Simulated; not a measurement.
# La2Co2AlC, PBE: a self-consistent calculation at fixed positions

Program: an electronic-structure code (development build), plane waves with its own PAW datasets. The cell is strained, with displaced atoms. It was generated, and needn't be a real material.

## Input

Lengths are in Å, energies in eV and positions fractional. Keys for the starting density, mixing and convergence are left out.

```yaml
crystal:
  lattice:
    - [-2.041434, 2.697786, 4.496198]
    - [4.126863, 0.156202, -0.084839]
    - [2.269762, 3.014679, -4.604305]
  atoms:
    - { symbol: La, position: [0.195014, 0.684194, 0.814829] }
    - { symbol: La, position: [0.801335, 0.30939, 0.186713] }
    - { symbol: Co, position: [0.279238, 0.014916, 0.265407] }
    - { symbol: Co, position: [0.700901, 0.001587, 0.718129] }
    - { symbol: Al, position: [0.482631, 0.491283, 0.512341] }
    - { symbol: C, position: [0.007123, 0.007337, 0.00555] }
kpoints:
  mp_grid: { grid: [4, 5, 4], shift: [0.5, 0.0, 0.5] }
magnetization:
  spin_polarized: false
scf:
  occupations: { method: fermi_dirac }
  lower_state_search: "off"
hamiltonian:
  pseudopotentials: { kind: paw }
  xc: pbe
basis:
  ecutwfc: 420
```

## Result

- Free energy: -23541.8160 eV per cell, -3923.6360 eV per atom (its zero depends on the PAW datasets)
- Energy extrapolated to zero smearing: -23541.7507 eV per cell
- Valence electrons: 63
- k-points at the start of the run: 40
- Spin: not polarised

Electrons near each atom are the smooth valence density's integral over a sphere (radii in Å: La 1.40, Co 1.39, Al 1.40, C 1.06). The spheres may overlap, only waves up to 11 Å⁻¹ are summed, and the values aren't ionic charges.

| Atom | Electrons |
|---|---|
| La 1 | 8.34 |
| La 2 | 8.33 |
| Co 3 | 17.85 |
| Co 4 | 17.46 |
| Al 5 | 2.43 |
| C 6 | 4.62 |

Long-wave Fourier components of the smooth valence density, as its integral over the cell times exp(-iG·r), in electrons:

| h k l | d, Å | Re | Im |
|---|---|---|---|
| 0 0 1 | 4.891 | 2.83 | -0.22 |
| 1 0 0 | 4.742 | -1.04 | -0.74 |
| 1 0 -1 | 4.503 | 24.2 | 0.41 |
| 1 -1 -1 | 3.799 | 25.9 | 1.72 |
| 0 1 0 | 3.689 | 25.3 | -1.73 |
| 0 1 1 | 3.464 | -11.6 | -0.40 |
| 1 -1 0 | 3.221 | -11.0 | -0.49 |
| 1 0 1 | 2.849 | -12.6 | -2.74 |
| 1 -1 -2 | 2.820 | 5.69 | 0.23 |
| 1 0 -2 | 2.694 | -5.28 | -0.09 |
| 1 1 0 | 2.677 | 0.52 | -0.07 |
| 2 -1 -1 | 2.633 | 0.29 | -0.78 |
| 2 0 -1 | 2.619 | -11.4 | -0.90 |
| 0 1 -1 | 2.606 | 4.10 | 0.36 |

This state isn't known to be the ground state.
